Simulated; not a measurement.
# Y2Ge2Be2, r2SCAN: a self-consistent calculation at fixed positions

Program: an electronic-structure code (development build), plane waves with its own PAW datasets. The cell is a known structure type with other elements put in, at an estimated volume, with no exact symmetry. It was generated, and needn't be a real material.

## Input

Lengths are in Å, energies in eV and positions fractional. Keys for the starting density, mixing and convergence are left out.

```yaml
crystal:
  lattice:
    - [3.78781929, 0.01604024, 0.00355471]
    - [1.87323769, -4.77294492, -0.06301962]
    - [-0.00505935, -0.07155745, -5.35050152]
  atoms:
    - { symbol: "Y", position: [0.299888, 0.39982, 0.756915] }
    - { symbol: "Y", position: [0.705471, 0.592537, 0.263617] }
    - { symbol: Ge, position: [0.576106, 0.805709, 0.743738] }
    - { symbol: Ge, position: [0.382312, 0.216984, 0.260521] }
    - { symbol: Be, position: [0.992958, 0.992957, 0.015601] }
    - { symbol: Be, position: [0.006447, 0.002109, 0.482456] }
kpoints:
  mp_grid: { grid: [5, 4, 4], shift: [0.5, 0.5, 0.5] }
magnetization:
  spin_polarized: false
scf:
  occupations: { method: gaussian, width: 0.0536 }
  lower_state_search: "off"
hamiltonian:
  pseudopotentials: { kind: paw }
  xc: r2scan
basis:
  ecutwfc: 500
```

## Result

- Free energy: -16513.4400 eV per cell, -2752.2400 eV per atom (its zero depends on the PAW datasets)
- Energy extrapolated to zero smearing: -16513.4372 eV per cell
- Valence electrons: 54
- k-points at the start of the run: 40
- Spin: not polarised

Electrons near each atom are the smooth valence density's integral over a sphere (radii in Å: Y 1.40, Ge 1.40, Be 1.31). The spheres may overlap, only waves up to 11 Å⁻¹ are summed, and the values aren't ionic charges.

| Atom | Electrons |
|---|---|
| Y 1 | 9.11 |
| Y 2 | 9.18 |
| Ge 3 | 13.31 |
| Ge 4 | 13.39 |
| Be 5 | 1.79 |
| Be 6 | 1.90 |

Long-wave Fourier components of the smooth valence density, as its integral over the cell times exp(-iG·r), in electrons:

| h k l | d, Å | Re | Im |
|---|---|---|---|
| 0 0 1 | 5.349 | -1.65 | -0.27 |
| 0 1 0 | 4.779 | -4.06 | -0.73 |
| 0 1 1 | 3.613 | -13.3 | 1.35 |
| 1 0 0 | 3.532 | -19.2 | -2.23 |
| 0 1 -1 | 3.517 | 13.1 | -1.57 |
| 1 1 0 | 3.511 | -18.5 | -0.98 |
| 1 0 -1 | 2.963 | 1.93 | 1.43 |
| 1 1 1 | 2.946 | 3.21 | 1.11 |
| 1 0 1 | 2.932 | -0.31 | -2.09 |
| 1 1 -1 | 2.924 | -1.58 | 0.10 |
| 0 0 2 | 2.675 | -26.3 | 1.67 |
| 1 -1 0 | 2.449 | 12.3 | 0.86 |
| 1 2 0 | 2.428 | 13.4 | 0.17 |
| 0 2 0 | 2.390 | -11.0 | 2.16 |

This state isn't known to be the ground state.
